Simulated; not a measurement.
# ScAg4, PBE: a self-consistent calculation at fixed positions

Program: an electronic-structure code (development build), plane waves with its own PAW datasets. The system is an isolated atom, molecule or cluster in a periodic box.

## Input

Lengths are in Å, energies in eV and positions fractional. Keys for the starting density, mixing and convergence are left out.

```yaml
crystal:
  lattice:
    - [13.413285, 0.0, 0.0]
    - [0.0, 13.413285, 0.0]
    - [0.0, 0.0, 13.413285]
  atoms:
    - { symbol: Sc, position: [0.5, 0.5, 0.5] }
    - { symbol: Ag, position: [0.62169202, 0.62169202, 0.37830798] }
    - { symbol: Ag, position: [0.37830798, 0.62169202, 0.37830798] }
    - { symbol: Ag, position: [0.62169202, 0.37830798, 0.37830798] }
    - { symbol: Ag, position: [0.37830798, 0.37830798, 0.37830798] }
kpoints:
  mp_grid: { grid: [1, 1, 1], shift: [0.0, 0.0, 0.0] }
magnetization:
  spin_polarized: false
scf:
  occupations: { method: fermi_dirac }
  lower_state_search: "off"
hamiltonian:
  pseudopotentials: { kind: paw }
  xc: pbe
total_charge: -1
basis:
  ecutwfc: 420
```

## Result

- Free energy: -32492.9642 eV per cell, -6498.5928 eV per atom (its zero depends on the PAW datasets)
- Energy extrapolated to zero smearing: -32492.8236 eV per cell
- Valence electrons: 88
- k-points at the start of the run: 1
- Spin: not polarised

Electrons near each atom are the smooth valence density's integral over a sphere (radii in Å: Sc 1.40, Ag 1.40). The spheres may overlap, only waves up to 11 Å⁻¹ are summed, and the values aren't ionic charges.

| Atom | Electrons |
|---|---|
| Sc 1 | 9.34 |
| Ag 2 | 17.92 |
| Ag 3 | 17.92 |
| Ag 4 | 17.92 |
| Ag 5 | 17.92 |

Long-wave Fourier components of the smooth valence density, as its integral over the cell times exp(-iG·r), in electrons:

| h k l | d, Å | Re | Im |
|---|---|---|---|
| 0 0 1 | 13.413 | -64.8 | -51.9 |
| 0 1 0 | 13.413 | -64.6 | 0.00 |
| 1 0 0 | 13.413 | -64.6 | 0.00 |
| 0 1 1 | 9.485 | 48.2 | 36.6 |
| 0 1 -1 | 9.485 | 48.2 | -36.6 |
| 1 0 1 | 9.485 | 48.2 | 36.6 |
| 1 0 -1 | 9.485 | 48.2 | -36.6 |
| 1 1 0 | 9.485 | 48.1 | 0.00 |
| 1 -1 0 | 9.485 | 48.1 | 0.00 |
| 1 1 1 | 7.744 | -36.5 | -25.8 |
| 1 1 -1 | 7.744 | -36.5 | 25.8 |
| 1 -1 1 | 7.744 | -36.5 | -25.8 |
| 1 -1 -1 | 7.744 | -36.5 | 25.8 |
| 0 0 2 | 6.707 | 12.6 | 69.9 |

This state isn't known to be the ground state.
